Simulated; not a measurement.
# Se4Y4F4, PBE: a self-consistent calculation at fixed positions

Program: an electronic-structure code (development build), plane waves with its own PAW datasets. The cell is strained, with displaced atoms. It was generated, and needn't be a real material.

## Input

Lengths are in Å, energies in eV and positions fractional. Keys for the starting density, mixing and convergence are left out.

```yaml
crystal:
  lattice:
    - [9.940316, -0.004118, 0.007259]
    - [-0.002623, 6.321653, 0.003741]
    - [0.002988, 0.002418, 4.094231]
  atoms:
    - { symbol: Se, position: [0.451936, 0.226022, 0.278355] }
    - { symbol: Se, position: [0.587968, 0.771758, 0.795347] }
    - { symbol: Se, position: [0.942116, 0.253136, 0.260978] }
    - { symbol: Se, position: [0.06657, 0.718059, 0.77853] }
    - { symbol: "Y", position: [0.180843, 0.052858, 0.302025] }
    - { symbol: "Y", position: [0.819462, 0.006923, 0.722631] }
    - { symbol: "Y", position: [0.668484, 0.495096, 0.28573] }
    - { symbol: "Y", position: [0.34173, 0.56081, 0.724436] }
    - { symbol: F, position: [0.464141, 0.073612, 0.759675] }
    - { symbol: F, position: [0.519182, 0.887422, 0.208442] }
    - { symbol: F, position: [0.96885, 0.420401, 0.739916] }
    - { symbol: F, position: [0.025136, 0.608203, 0.215721] }
kpoints:
  mp_grid: { grid: [2, 3, 5], shift: [0.0, 0.5, 0.0] }
magnetization:
  spin_polarized: false
scf:
  occupations: { method: fermi_dirac }
  lower_state_search: "off"
hamiltonian:
  pseudopotentials: { kind: paw }
  xc: pbe
basis:
  ecutwfc: 420
```

## Result

- Free energy: -40504.6223 eV per cell, -3375.3852 eV per atom (its zero depends on the PAW datasets)
- Energy extrapolated to zero smearing: -40504.5374 eV per cell
- Valence electrons: 136
- k-points at the start of the run: 16
- Spin: not polarised

Electrons near each atom are the smooth valence density's integral over a sphere (radii in Å: Se 1.40, Y 1.40, F 0.96). The spheres may overlap, only waves up to 11 Å⁻¹ are summed, and the values aren't ionic charges.

| Atom | Electrons |
|---|---|
| Se 1 | 15.04 |
| Se 2 | 15.35 |
| Se 3 | 15.14 |
| Se 4 | 15.09 |
| Y 5 | 8.80 |
| Y 6 | 8.84 |
| Y 7 | 8.87 |
| Y 8 | 8.77 |
| F 9 | 6.68 |
| F 10 | 6.72 |
| F 11 | 6.70 |
| F 12 | 6.69 |

Long-wave Fourier components of the smooth valence density, as its integral over the cell times exp(-iG·r), in electrons:

| h k l | d, Å | Re | Im |
|---|---|---|---|
| 1 0 0 | 9.940 | -1.27 | 2.61 |
| 0 1 0 | 6.322 | 1.11 | 1.78 |
| 1 -1 0 | 5.336 | -12.3 | 2.39 |
| 1 1 0 | 5.332 | -12.5 | -2.43 |
| 2 0 0 | 4.970 | 43.6 | -3.31 |
| 0 0 1 | 4.094 | -0.54 | 0.20 |
| 2 -1 0 | 3.909 | -38.5 | 5.42 |
| 2 1 0 | 3.906 | 34.5 | -0.69 |
| 1 0 1 | 3.788 | -1.83 | 2.36 |
| 1 0 -1 | 3.784 | 0.38 | 0.84 |
| 0 1 1 | 3.438 | -37.5 | 9.15 |
| 0 1 -1 | 3.435 | 37.4 | 11.4 |
| 3 0 0 | 3.313 | 3.13 | -0.22 |
| 1 1 1 | 3.250 | -23.0 | -1.14 |

This state isn't known to be the ground state.
